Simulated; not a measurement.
# Gd2Ni4, r2SCAN: a self-consistent calculation at fixed positions

Program: an electronic-structure code (development build), plane waves with its own PAW datasets. The cell is disordered. It was generated, and needn't be a real material.

## Input

Lengths are in Å, energies in eV and positions fractional. Keys for the starting density, mixing and convergence are left out.

```yaml
crystal:
  lattice:
    - [4.715214, 0.40056, 0.068468]
    - [0.077418, 4.651235, -0.506089]
    - [0.339992, -0.647153, 5.048653]
  atoms:
    - { symbol: Gd, position: [0.685152, 0.451417, 0.387916] }
    - { symbol: Gd, position: [0.112075, 0.093578, 0.924108] }
    - { symbol: Ni, position: [0.504785, 0.471185, 0.897481] }
    - { symbol: Ni, position: [0.562034, 0.915746, 0.168959] }
    - { symbol: Ni, position: [0.640277, 0.974188, 0.720155] }
    - { symbol: Ni, position: [0.159957, 0.691164, 0.248568] }
kpoints:
  mp_grid: { grid: [4, 4, 4], shift: [0.5, 0.5, 0.0] }
magnetization:
  spin_polarized: false
scf:
  occupations: { method: gaussian, width: 0.2012 }
  lower_state_search: standard
hamiltonian:
  pseudopotentials: { kind: paw }
  xc: r2scan
basis:
  ecutwfc: 500
```

## Result

- Free energy: -42056.1726 eV per cell, -7009.3621 eV per atom (its zero depends on the PAW datasets)
- Energy extrapolated to zero smearing: -42056.0338 eV per cell
- Valence electrons: 108
- k-points at the start of the run: 32
- Spin: not polarised

Electrons near each atom are the smooth valence density's integral over a sphere (radii in Å: Gd 1.40, Ni 1.38). The spheres may overlap, only waves up to 11 Å⁻¹ are summed, and the values aren't ionic charges.

| Atom | Electrons |
|---|---|
| Gd 1 | 16.11 |
| Gd 2 | 16.05 |
| Ni 3 | 17.89 |
| Ni 4 | 17.85 |
| Ni 5 | 17.80 |
| Ni 6 | 17.65 |

Long-wave Fourier components of the smooth valence density, as its integral over the cell times exp(-iG·r), in electrons:

| h k l | d, Å | Re | Im |
|---|---|---|---|
| 0 0 1 | 4.939 | 19.8 | -7.40 |
| 1 0 0 | 4.688 | -27.2 | 9.18 |
| 0 1 0 | 4.519 | 6.33 | 10.7 |
| 0 1 -1 | 3.824 | -10.7 | -14.5 |
| 1 0 1 | 3.576 | -13.0 | -21.2 |
| 1 1 0 | 3.466 | 8.56 | 1.34 |
| 1 0 -1 | 3.248 | 3.33 | -6.77 |
| 1 -1 0 | 3.076 | -3.62 | 5.36 |
| 1 1 -1 | 3.002 | 4.76 | -2.34 |
| 0 1 1 | 2.994 | 26.5 | 8.66 |
| 1 -1 1 | 2.926 | 6.85 | 33.1 |
| 1 1 1 | 2.697 | 2.22 | -4.66 |
| 0 0 2 | 2.470 | -20.1 | 12.4 |
| 0 1 -2 | 2.427 | -27.3 | 6.68 |

This state isn't known to be the ground state.
